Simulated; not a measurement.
# H2DyAl2Cd6Nb2, PBE: a self-consistent calculation at fixed positions

Program: an electronic-structure code (development build), plane waves with its own PAW datasets. The cell is a stack of two films. It was generated, and needn't be a real material.

## Input

Lengths are in Å, energies in eV and positions fractional. Keys for the starting density, mixing and convergence are left out.

```yaml
crystal:
  lattice:
    - [5.224199, -0.037557, -0.085293]
    - [0.029507, -4.079971, -0.030714]
    - [-0.19447, 0.089134, 11.830674]
  atoms:
    - { symbol: H, position: [0.205236, 0.584004, 0.054909] }
    - { symbol: H, position: [0.634668, 0.039952, 0.152882] }
    - { symbol: Dy, position: [0.923472, 0.578154, 0.263327] }
    - { symbol: Al, position: [0.557707, 0.501587, 0.032284] }
    - { symbol: Al, position: [0.259912, 0.037147, 0.171914] }
    - { symbol: Cd, position: [0.451723, 0.603946, 0.419002] }
    - { symbol: Cd, position: [0.404147, 0.573438, 0.739004] }
    - { symbol: Cd, position: [0.94548, 0.63136, 0.586346] }
    - { symbol: Cd, position: [0.871098, 0.561816, 0.890168] }
    - { symbol: Cd, position: [0.901856, 0.128698, 0.39078] }
    - { symbol: Cd, position: [0.929445, 0.049439, 0.731074] }
    - { symbol: Nb, position: [0.413402, 0.100528, 0.570434] }
    - { symbol: Nb, position: [0.413615, 0.122459, 0.852689] }
kpoints:
  mp_grid: { grid: [4, 5, 2], shift: [0.5, 0.5, 0.5] }
magnetization:
  spin_polarized: false
scf:
  occupations: { method: fermi_dirac }
  lower_state_search: "off"
hamiltonian:
  pseudopotentials: { kind: paw }
  xc: pbe
basis:
  ecutwfc: 420
```

## Result

- Free energy: -70329.9136 eV per cell, -5409.9934 eV per atom (its zero depends on the PAW datasets)
- Energy extrapolated to zero smearing: -70329.4233 eV per cell
- Valence electrons: 174
- k-points at the start of the run: 20
- Spin: not polarised

Electrons near each atom are the smooth valence density's integral over a sphere (radii in Å: H 0.66, Dy 1.40, Al 1.40, Cd 1.40, Nb 1.40). The spheres may overlap, only waves up to 11 Å⁻¹ are summed, and the values aren't ionic charges.

| Atom | Electrons |
|---|---|
| H 1 | 0.57 |
| H 2 | 0.57 |
| Dy 3 | 18.17 |
| Al 4 | 2.08 |
| Al 5 | 1.84 |
| Cd 6 | 18.88 |
| Cd 7 | 19.31 |
| Cd 8 | 18.89 |
| Cd 9 | 18.86 |
| Cd 10 | 19.03 |
| Cd 11 | 19.02 |
| Nb 12 | 11.17 |
| Nb 13 | 11.46 |

Long-wave Fourier components of the smooth valence density, as its integral over the cell times exp(-iG·r), in electrons:

| h k l | d, Å | Re | Im |
|---|---|---|---|
| 0 0 1 | 11.825 | -37.2 | 31.2 |
| 0 0 2 | 5.912 | -22.6 | 28.8 |
| 1 0 0 | 5.222 | 22.3 | 16.6 |
| 1 0 -1 | 4.835 | -10.5 | 9.67 |
| 1 0 1 | 4.720 | 5.73 | -6.35 |
| 0 1 0 | 4.079 | -25.9 | 13.6 |
| 1 0 -2 | 3.979 | -1.61 | 0.66 |
| 0 0 3 | 3.942 | 1.81 | -5.47 |
| 0 1 -1 | 3.874 | -1.95 | -9.36 |
| 1 0 2 | 3.852 | -25.3 | -4.49 |
| 0 1 1 | 3.839 | -3.29 | 0.95 |
| 0 1 -2 | 3.381 | -6.63 | 7.33 |
| 0 1 2 | 3.335 | 7.70 | -8.77 |
| 1 1 0 | 3.237 | 2.41 | 0.12 |

This state isn't known to be the ground state.
